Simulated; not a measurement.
# Mo3As3Ti3, PBEsol: a self-consistent calculation at fixed positions

Program: an electronic-structure code (development build), plane waves with its own PAW datasets. The cell is disordered. It was generated, and needn't be a real material.

## Input

Lengths are in Å, energies in eV and positions fractional. Keys for the starting density, mixing and convergence are left out.

```yaml
crystal:
  lattice:
    - [5.433228, -0.530868, 0.805704]
    - [-0.427174, 4.885113, -0.398534]
    - [-0.480764, 1.156544, 5.405211]
  atoms:
    - { symbol: Mo, position: [0.257783, 0.804832, 0.779874] }
    - { symbol: Mo, position: [0.812022, 0.082493, 0.353946] }
    - { symbol: Mo, position: [0.804325, 0.479731, 0.715648] }
    - { symbol: As, position: [0.875116, 0.971101, 0.784844] }
    - { symbol: As, position: [0.571367, 0.074585, 0.995049] }
    - { symbol: Ti, position: [0.231383, 0.329953, 0.586562] }
    - { symbol: Ti, position: [0.224401, 0.877605, 0.299284] }
    - { symbol: Ti, position: [0.42999, 0.477538, 0.123378] }
    - { symbol: As, position: [0.886564, 0.561486, 0.135014] }
kpoints:
  mp_grid: { grid: [4, 4, 4], shift: [0.5, 0.0, 0.5] }
magnetization:
  spin_polarized: false
scf:
  occupations: { method: fermi_dirac }
  lower_state_search: "off"
hamiltonian:
  pseudopotentials: { kind: paw }
  xc: pbesol
basis:
  ecutwfc: 420
```

## Result

- Free energy: -36549.6116 eV per cell, -4061.0680 eV per atom (its zero depends on the PAW datasets)
- Energy extrapolated to zero smearing: -36549.4483 eV per cell
- Valence electrons: 123
- k-points at the start of the run: 32
- Spin: not polarised

Electrons near each atom are the smooth valence density's integral over a sphere (radii in Å: Mo 1.40, As 1.40, Ti 1.40). The spheres may overlap, only waves up to 11 Å⁻¹ are summed, and the values aren't ionic charges.

| Atom | Electrons |
|---|---|
| Mo 1 | 13.03 |
| Mo 2 | 12.84 |
| Mo 3 | 12.93 |
| As 4 | 15.00 |
| As 5 | 15.04 |
| Ti 6 | 11.12 |
| Ti 7 | 11.22 |
| Ti 8 | 11.14 |
| As 9 | 14.60 |

Long-wave Fourier components of the smooth valence density, as its integral over the cell times exp(-iG·r), in electrons:

| h k l | d, Å | Re | Im |
|---|---|---|---|
| 0 0 1 | 5.486 | 12.6 | 5.31 |
| 1 0 0 | 5.403 | 8.69 | 9.02 |
| 0 1 0 | 4.776 | 6.99 | 1.72 |
| 1 -1 0 | 3.997 | -12.0 | -5.47 |
| 1 0 1 | 3.981 | -14.1 | 15.8 |
| 0 1 1 | 3.894 | -2.62 | 11.3 |
| 1 0 -1 | 3.731 | -11.5 | 4.36 |
| 0 1 -1 | 3.368 | -0.06 | 1.38 |
| 1 -1 -1 | 3.350 | -7.44 | -12.9 |
| 1 1 0 | 3.269 | 7.79 | 9.88 |
| 1 -1 1 | 3.122 | -14.0 | -5.77 |
| 1 1 1 | 2.997 | -4.24 | 7.36 |
| 0 0 2 | 2.743 | -17.3 | -7.17 |
| 2 0 0 | 2.702 | -18.3 | 22.4 |

This state isn't known to be the ground state.
